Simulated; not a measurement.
# KCrF6Cs2, a composed functional +U: a self-consistent calculation at fixed positions

Program: an electronic-structure code (development build), plane waves with its own PAW datasets. The cell is disordered. It was generated, and needn't be a real material.

## Input

Lengths are in Å, energies in eV and positions fractional. Keys for the starting density, mixing and convergence are left out.

```yaml
crystal:
  lattice:
    - [6.163464, -0.289251, 0.800635]
    - [-0.630736, 6.10416, -0.033254]
    - [-1.449939, 0.023688, 5.207532]
  atoms:
    - { symbol: K, position: [0.893793, 0.414092, 0.312212] }
    - { symbol: Cr, position: [0.34998, 0.987133, 0.193989], spin: 3.0 }
    - { symbol: F, position: [0.883015, 0.327519, 0.85129] }
    - { symbol: F, position: [0.087213, 0.181104, 0.034546] }
    - { symbol: F, position: [0.061863, 0.564915, 0.925313] }
    - { symbol: F, position: [0.282588, 0.893309, 0.803625] }
    - { symbol: F, position: [0.707154, 0.050331, 0.111158] }
    - { symbol: F, position: [0.403458, 0.602676, 0.080605] }
    - { symbol: Cs, position: [0.829394, 0.894075, 0.675943] }
    - { symbol: Cs, position: [0.425552, 0.332665, 0.676243] }
kpoints:
  mp_grid: { grid: [3, 3, 4], shift: [0.5, 0.0, 0.5] }
magnetization:
  spin_polarized: true
scf:
  occupations: { method: fermi_dirac }
  lower_state_search: "off"
hamiltonian:
  pseudopotentials: { kind: paw }
  xc:
    exchange: { pbe: { weight: 1.0, kappa: 0.908, mu: 0.1376 } }
    correlation: { lda: 1.0 }
  hubbard:
    projectors: all-electron-ortho-atomic
    sites: [{ species: Cr, l: d, u_eff: 3.69 }]
basis:
  ecutwfc: 420
```

## Result

- Free energy: -21078.7377 eV per cell, -2107.8738 eV per atom (its zero depends on the PAW datasets)
- Energy extrapolated to zero smearing: -21078.7299 eV per cell
- Valence electrons: 83
- k-points at the start of the run: 18
- Spin: collinear
- Total spin moment of the cell: about 3.0 μB

Electrons near each atom are the smooth valence density's integral over a sphere (radii in Å: K 1.40, Cr 1.40, F 0.96, Cs 1.40). The spheres may overlap, only waves up to 11 Å⁻¹ are summed, and the values aren't ionic charges. The spin moments are the program's own, from other spheres that don't overlap.

| Atom | Electrons | Spin moment, μB |
|---|---|---|
| K 1 | 7.86 | 0.00 |
| Cr 2 | 12.63 | 3.39 |
| F 3 | 6.65 | -0.40 |
| F 4 | 6.68 | -0.11 |
| F 5 | 6.57 | -0.49 |
| F 6 | 6.67 | -0.06 |
| F 7 | 6.68 | -0.01 |
| F 8 | 6.63 | -0.06 |
| Cs 9 | 6.73 | 0.00 |
| Cs 10 | 6.71 | 0.00 |

Eigenvalues of the Hubbard occupation matrices (spin up; spin down):

- Cr 2 3d: 0.32 0.98 0.99 0.99 0.99; 0.02 0.02 0.04 0.04 0.08

Long-wave Fourier components of the smooth valence density, as its integral over the cell times exp(-iG·r), in electrons:

| h k l | d, Å | Re | Im |
|---|---|---|---|
| 1 0 0 | 6.093 | 4.03 | -7.92 |
| 0 1 0 | 6.068 | 7.60 | -7.66 |
| 0 0 1 | 5.351 | 25.4 | -1.23 |
| 1 -1 0 | 4.654 | -18.0 | 2.84 |
| 1 0 -1 | 4.331 | 5.18 | -16.2 |
| 0 1 1 | 4.025 | 0.57 | -7.47 |
| 1 1 0 | 4.015 | -2.49 | -12.9 |
| 0 1 -1 | 4.002 | 4.97 | 4.64 |
| 1 0 1 | 3.768 | 2.12 | -1.38 |
| 1 -1 -1 | 3.722 | -11.2 | 2.99 |
| 1 1 -1 | 3.357 | 11.2 | -12.2 |
| 1 -1 1 | 3.333 | -7.43 | 15.1 |
| 1 1 1 | 3.084 | -6.22 | -1.46 |
| 2 0 0 | 3.046 | -2.65 | 20.3 |

This state isn't known to be the ground state.
